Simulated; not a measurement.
# I2S4Cs2Pd, r2SCAN: a self-consistent calculation at fixed positions

Program: an electronic-structure code (development build), plane waves with its own PAW datasets. The cell is a known structure type with other elements put in, at an estimated volume. It was generated, and needn't be a real material.

## Input

Lengths are in Å, energies in eV and positions fractional. Keys for the starting density, mixing and convergence are left out.

```yaml
crystal:
  lattice:
    - [-4.000833, 4.000833, 4.415576]
    - [4.000833, -4.000833, 4.415576]
    - [4.000833, 4.000833, -4.415576]
  atoms:
    - { symbol: I, position: [0.34743, 0.34743, 0.0] }
    - { symbol: I, position: [0.65257, 0.65257, 0.0] }
    - { symbol: S, position: [0.1997, 0.1997, 0.3994] }
    - { symbol: S, position: [0.1997, 0.8003, 0.0] }
    - { symbol: S, position: [0.8003, 0.8003, 0.6006] }
    - { symbol: S, position: [0.8003, 0.1997, 0.0] }
    - { symbol: Cs, position: [0.75, 0.25, 0.5] }
    - { symbol: Cs, position: [0.25, 0.75, 0.5] }
    - { symbol: Pd, position: [0.0, 0.0, 0.0] }
kpoints:
  mp_grid: { grid: [3, 3, 3], shift: [0.5, 0.5, 0.5] }
magnetization:
  spin_polarized: false
scf:
  occupations: { method: fermi_dirac }
  lower_state_search: "off"
hamiltonian:
  pseudopotentials: { kind: paw }
  xc: r2scan
basis:
  ecutwfc: 500
```

## Result

- Free energy: -37039.0527 eV per cell, -4115.4503 eV per atom (its zero depends on the PAW datasets)
- Energy extrapolated to zero smearing: -37038.8455 eV per cell
- Valence electrons: 94
- k-points at the start of the run: 6
- Spin: not polarised

Electrons near each atom are the smooth valence density's integral over a sphere (radii in Å: I 1.40, S 1.32, Cs 1.40, Pd 1.40). The spheres may overlap, only waves up to 11 Å⁻¹ are summed, and the values aren't ionic charges.

| Atom | Electrons |
|---|---|
| I 1 | 15.02 |
| I 2 | 15.02 |
| S 3 | 5.17 |
| S 4 | 5.17 |
| S 5 | 5.17 |
| S 6 | 5.17 |
| Cs 7 | 6.69 |
| Cs 8 | 6.69 |
| Pd 9 | 17.69 |

Long-wave Fourier components of the smooth valence density, as its integral over the cell times exp(-iG·r), in electrons:

| h k l | d, Å | Re | Im |
|---|---|---|---|
| 0 1 0 | 5.930 | 5.23 | 0.00 |
| 0 1 -1 | 5.930 | 5.23 | 0.00 |
| 1 0 0 | 5.930 | 5.23 | 0.00 |
| 1 0 -1 | 5.930 | 5.23 | 0.00 |
| 0 0 1 | 5.658 | 33.5 | 0.00 |
| 1 -1 0 | 5.658 | 33.5 | 0.00 |
| 1 1 -1 | 4.416 | 11.7 | 0.00 |
| 1 -1 1 | 4.001 | 35.4 | 0.00 |
| 1 -1 -1 | 4.001 | 35.4 | 0.00 |
| 2 0 -1 | 3.481 | 14.1 | 0.00 |
| 0 2 -1 | 3.481 | 14.1 | 0.00 |
| 1 1 0 | 3.481 | 14.1 | 0.00 |
| 1 1 -2 | 3.481 | 14.1 | 0.00 |
| 0 1 1 | 3.317 | -3.16 | 0.00 |

This state isn't known to be the ground state.
